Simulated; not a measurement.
# C2GeH4, a composed functional: a self-consistent calculation at fixed positions

Program: an electronic-structure code (development build), plane waves with its own PAW datasets. The system is an isolated atom, molecule or cluster in a periodic box.

## Input

Lengths are in Å, energies in eV and positions fractional. Keys for the starting density, mixing and convergence are left out.

```yaml
crystal:
  lattice:
    - [15.05631, 0.0, 0.0]
    - [0.0, 13.489194, 0.0]
    - [0.0, 0.0, 14.856217]
  atoms:
    - { symbol: C, position: [0.408589007, 0.430455077, 0.587765179] }
    - { symbol: C, position: [0.461781974, 0.454514331, 0.530633059] }
    - { symbol: Ge, position: [0.551653674, 0.496416238, 0.454103308] }
    - { symbol: H, position: [0.356720541, 0.398162779, 0.638474936] }
    - { symbol: H, position: [0.545736074, 0.433531863, 0.361525064] }
    - { symbol: H, position: [0.643279459, 0.48442895, 0.488453743] }
    - { symbol: H, position: [0.530477088, 0.601837221, 0.420695443] }
kpoints:
  mp_grid: { grid: [1, 1, 1], shift: [0, 0, 0] }
magnetization:
  spin_polarized: false
scf:
  occupations: { method: cold, width: 0.0297 }
hamiltonian:
  pseudopotentials: { kind: paw }
  xc:
    exchange: hjs_pbesol
    correlation: pbesol
    exx: { coeff: 0.269, omega: 0.232 }
basis:
  ecutwfc: 420
```

## Result

- Free energy: -4822.6708 eV per cell, -688.9530 eV per atom (its zero depends on the PAW datasets)
- Valence electrons: 26
- k-points at the start of the run: 1
- Spin: not polarised

Electrons near each atom are the smooth valence density's integral over a sphere (radii in Å: C 1.06, Ge 1.40, H 0.66). The spheres may overlap, only waves up to 11 Å⁻¹ are summed, and the values aren't ionic charges.

| Atom | Electrons |
|---|---|
| C 1 | 4.37 |
| C 2 | 4.42 |
| Ge 3 | 13.69 |
| H 4 | 0.73 |
| H 5 | 0.64 |
| H 6 | 0.71 |
| H 7 | 0.68 |

Long-wave Fourier components of the smooth valence density, as its integral over the cell times exp(-iG·r), in electrons:

| h k l | d, Å | Re | Im |
|---|---|---|---|
| 1 0 0 | 15.056 | -23.3 | 1.78 |
| 0 0 1 | 14.856 | -23.5 | -1.69 |
| 0 1 0 | 13.489 | -24.4 | -3.53 |
| 1 0 1 | 10.575 | 24.4 | -0.03 |
| 1 0 -1 | 10.575 | 17.7 | -3.99 |
| 1 1 0 | 10.047 | 20.5 | 0.87 |
| 1 -1 0 | 10.047 | 23.2 | -4.98 |
| 0 1 1 | 9.987 | 23.4 | 4.79 |
| 0 1 -1 | 9.987 | 20.8 | 1.08 |
| 1 1 1 | 8.322 | -22.8 | -3.14 |
| 1 1 -1 | 8.322 | -14.7 | 2.67 |
| 1 -1 1 | 8.322 | -23.0 | 3.44 |
| 1 -1 -1 | 8.322 | -19.0 | 5.90 |
| 2 0 0 | 7.528 | 16.5 | -3.64 |

This state isn't known to be the ground state.
